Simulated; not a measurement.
# Pb4Y2, a composed functional: a self-consistent calculation at fixed positions

Program: an electronic-structure code (development build), plane waves with its own PAW datasets. The cell is a slab in vacuum. It was generated, and needn't be a real material.

## Input

Lengths are in Å, energies in eV and positions fractional. Keys for the starting density, mixing and convergence are left out.

```yaml
crystal:
  lattice:
    - [4.559331, 0.0, 0.0]
    - [-0.020453, 4.558488, 0.0]
    - [0.0, 0.0, 22.91383006]
  atoms:
    - { symbol: Pb, position: [0.759993, 0.854424, 0.60792418] }
    - { symbol: Pb, position: [0.28393, 0.850488, 0.50434187] }
    - { symbol: "Y", position: [0.754508, 0.335196, 0.48328074] }
    - { symbol: "Y", position: [0.274265, 0.355281, 0.62904499] }
    - { symbol: Pb, position: [0.744954, 0.818053, 0.37095501] }
    - { symbol: Pb, position: [0.262299, 0.336097, 0.37311722] }
kpoints:
  mp_grid: { grid: [4, 4, 1], shift: [0.5, 0.5, 0.0] }
magnetization:
  spin_polarized: false
scf:
  occupations: { method: methfessel_paxton, width: 0.089 }
  lower_state_search: "off"
hamiltonian:
  pseudopotentials: { kind: paw }
  xc: { exchange: slater, correlation: lda }
efield:
  axis: 3
  dipole_correction: true
basis:
  ecutwfc: 420
```

## Result

- Free energy: -53900.7058 eV per cell, -8983.4510 eV per atom (its zero depends on the PAW datasets)
- Energy extrapolated to zero smearing: -53900.7062 eV per cell
- Valence electrons: 78
- k-points at the start of the run: 8
- Spin: not polarised

Electrons near each atom are the smooth valence density's integral over a sphere (radii in Å: Pb 1.40, Y 1.40). The spheres may overlap, only waves up to 11 Å⁻¹ are summed, and the values aren't ionic charges.

| Atom | Electrons |
|---|---|
| Pb 1 | 12.15 |
| Pb 2 | 12.10 |
| Y 3 | 8.82 |
| Y 4 | 8.74 |
| Pb 5 | 12.02 |
| Pb 6 | 12.03 |

Long-wave Fourier components of the smooth valence density, as its integral over the cell times exp(-iG·r), in electrons:

| h k l | d, Å | Re | Im |
|---|---|---|---|
| 0 0 1 | 22.914 | -62.0 | -4.18 |
| 0 0 2 | 11.457 | 24.7 | 4.68 |
| 0 0 3 | 7.638 | 9.88 | -1.08 |
| 0 0 4 | 5.729 | -22.8 | -3.47 |
| 0 0 5 | 4.583 | 11.3 | 4.93 |
| 1 0 0 | 4.559 | -3.60 | 0.58 |
| 0 1 0 | 4.559 | 3.06 | 4.85 |
| 1 0 1 | 4.472 | 2.86 | 0.04 |
| 1 0 -1 | 4.472 | 3.20 | -0.62 |
| 0 1 1 | 4.471 | -4.74 | -2.53 |
| 0 1 -1 | 4.471 | -1.84 | -6.55 |
| 1 0 2 | 4.236 | -0.95 | -1.14 |
| 1 0 -2 | 4.236 | -2.49 | -0.21 |
| 0 1 2 | 4.236 | 7.04 | -0.14 |

This state isn't known to be the ground state.
